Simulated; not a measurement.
# Li4Sn2Cu2, r2SCAN with spin-orbit coupling: a self-consistent calculation at fixed positions

Program: an electronic-structure code (development build), plane waves with its own PAW datasets. The cell is strained, with displaced atoms. It was generated, and needn't be a real material.

## Input

Lengths are in Å, energies in eV and positions fractional. Keys for the starting density, mixing and convergence are left out.

```yaml
crystal:
  lattice:
    - [-3.154967, 0.012044, 3.191891]
    - [3.124837, -0.025307, 3.161761]
    - [-0.037351, 6.240725, -0.013263]
  atoms:
    - { symbol: Li, position: [0.99657, 0.002722, 0.511987] }
    - { symbol: Li, position: [0.505689, 0.494927, 0.001471] }
    - { symbol: Sn, position: [0.997119, 0.996034, 0.000871] }
    - { symbol: Sn, position: [0.49749, 0.513193, 0.500218] }
    - { symbol: Cu, position: [0.007771, 0.496734, 0.756171] }
    - { symbol: Cu, position: [0.503223, 0.999112, 0.245254] }
    - { symbol: Li, position: [0.986131, 0.501461, 0.250783] }
    - { symbol: Li, position: [0.495797, 0.000684, 0.745411] }
kpoints:
  mp_grid: { grid: [4, 4, 3], shift: [0.0, 0.0, 0.5] }
magnetization:
  noncollinear: true
  spin_orbit: true
scf:
  occupations: { method: fermi_dirac, width: 0.1038 }
hamiltonian:
  pseudopotentials: { kind: paw_fr }
  xc: r2scan
basis:
  ecutwfc: 500
```

## Result

- Free energy: -26139.1851 eV per cell, -3267.3981 eV per atom (its zero depends on the PAW datasets)
- Energy extrapolated to zero smearing: -26139.1422 eV per cell
- Valence electrons: 78
- k-points at the start of the run: 26
- Spin: spinor wavefunctions, with every site's spin moment under 0.01 μB

Electrons near each atom are the smooth valence density's integral over a sphere (radii in Å: Li 1.40, Sn 1.40, Cu 1.40). The spheres may overlap, only waves up to 11 Å⁻¹ are summed, and the values aren't ionic charges.

| Atom | Electrons |
|---|---|
| Li 1 | 2.72 |
| Li 2 | 2.74 |
| Sn 3 | 12.39 |
| Sn 4 | 12.37 |
| Cu 5 | 18.53 |
| Cu 6 | 18.52 |
| Li 7 | 2.91 |
| Li 8 | 2.92 |

Long-wave Fourier components of the smooth valence density, as the integral over the cell of the density times exp(-iG·r), in electrons:

| h k l | d, Å | Re | Im |
|---|---|---|---|
| 0 0 1 | 6.240 | 1.14 | 0.12 |
| 1 0 0 | 4.488 | -0.03 | -0.18 |
| 0 1 0 | 4.445 | 0.03 | 0.80 |
| 1 0 1 | 3.653 | 16.4 | 27.9 |
| 0 1 -1 | 3.640 | 14.2 | 26.7 |
| 1 0 -1 | 3.634 | 13.7 | -27.1 |
| 0 1 1 | 3.601 | 15.0 | -27.8 |
| 1 1 0 | 3.177 | -12.8 | 0.24 |
| 1 -1 0 | 3.140 | -12.8 | 1.90 |
| 0 0 2 | 3.120 | -12.8 | -0.27 |
| 1 1 -1 | 2.836 | -0.61 | 0.77 |
| 1 1 1 | 2.826 | -1.19 | 0.96 |
| 1 -1 1 | 2.818 | -1.61 | -0.84 |
| 1 -1 -1 | 2.791 | -0.13 | -1.06 |

This state isn't known to be the ground state.
